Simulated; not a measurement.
# P3In2, r2SCAN: a self-consistent calculation at fixed positions

Program: an electronic-structure code (development build), plane waves with its own PAW datasets. The system is an isolated atom, molecule or cluster in a periodic box.

## Input

Lengths are in Å, energies in eV and positions fractional. Keys for the starting density, mixing and convergence are left out.

```yaml
crystal:
  lattice:
    - [13.378015, 0.0, 0.0]
    - [0.0, 13.347924, 0.0]
    - [0.0, 0.0, 12.738937]
  atoms:
    - { symbol: P, position: [0.499818537, 0.512279556, 0.357295469], spin: 0.2 }
    - { symbol: In, position: [0.349902778, 0.330283684, 0.615925453], spin: 0.2 }
    - { symbol: In, position: [0.464582005, 0.489805906, 0.559537843], spin: 0.2 }
    - { symbol: P, position: [0.650097222, 0.493921535, 0.642704531], spin: 0.2 }
    - { symbol: P, position: [0.391991248, 0.669716316, 0.613604853], spin: 0.2 }
kpoints:
  mp_grid: { grid: [1, 1, 1], shift: [0.0, 0.0, 0.0] }
magnetization:
  spin_polarized: true
scf:
  occupations: { method: cold, width: 0.0747 }
hamiltonian:
  pseudopotentials: { kind: paw }
  xc: r2scan
basis:
  ecutwfc: 500
```

## Result

- Free energy: -13491.7519 eV per cell, -2698.3504 eV per atom (its zero depends on the PAW datasets)
- Energy extrapolated to zero smearing: -13491.7519 eV per cell
- Valence electrons: 41
- k-points at the start of the run: 1
- Spin: collinear
- Total spin moment of the cell: about 5.0 μB

Electrons near each atom are the smooth valence density's integral over a sphere (radii in Å: P 1.39, In 1.40). The spheres may overlap, only waves up to 11 Å⁻¹ are summed, and the values aren't ionic charges. The spin moments are the program's own, from other spheres that don't overlap.

| Atom | Electrons | Spin moment, μB |
|---|---|---|
| P 1 | 3.91 | 1.06 |
| In 2 | 11.27 | -0.12 |
| In 3 | 11.50 | -0.10 |
| P 4 | 3.88 | 1.13 |
| P 5 | 3.89 | 1.11 |

Long-wave Fourier components of the smooth valence density, as its integral over the cell times exp(-iG·r), in electrons:

| h k l | d, Å | Re | Im |
|---|---|---|---|
| 1 0 0 | 13.378 | -30.9 | -11.8 |
| 0 1 0 | 13.348 | -30.4 | -7.10 |
| 0 0 1 | 12.739 | -30.4 | 15.9 |
| 1 1 0 | 9.449 | 18.3 | 8.48 |
| 1 -1 0 | 9.449 | 30.0 | 1.48 |
| 1 0 1 | 9.225 | 29.7 | -0.25 |
| 1 0 -1 | 9.225 | 17.0 | 19.3 |
| 0 1 1 | 9.216 | 27.8 | -4.30 |
| 0 1 -1 | 9.216 | 17.8 | 15.0 |
| 1 1 1 | 7.589 | -18.8 | -5.13 |
| 1 1 -1 | 7.589 | -9.58 | -9.51 |
| 1 -1 1 | 7.589 | -22.3 | 7.99 |
| 1 -1 -1 | 7.589 | -23.4 | -11.7 |
| 2 0 0 | 6.689 | 10.5 | 15.7 |

This state isn't known to be the ground state.
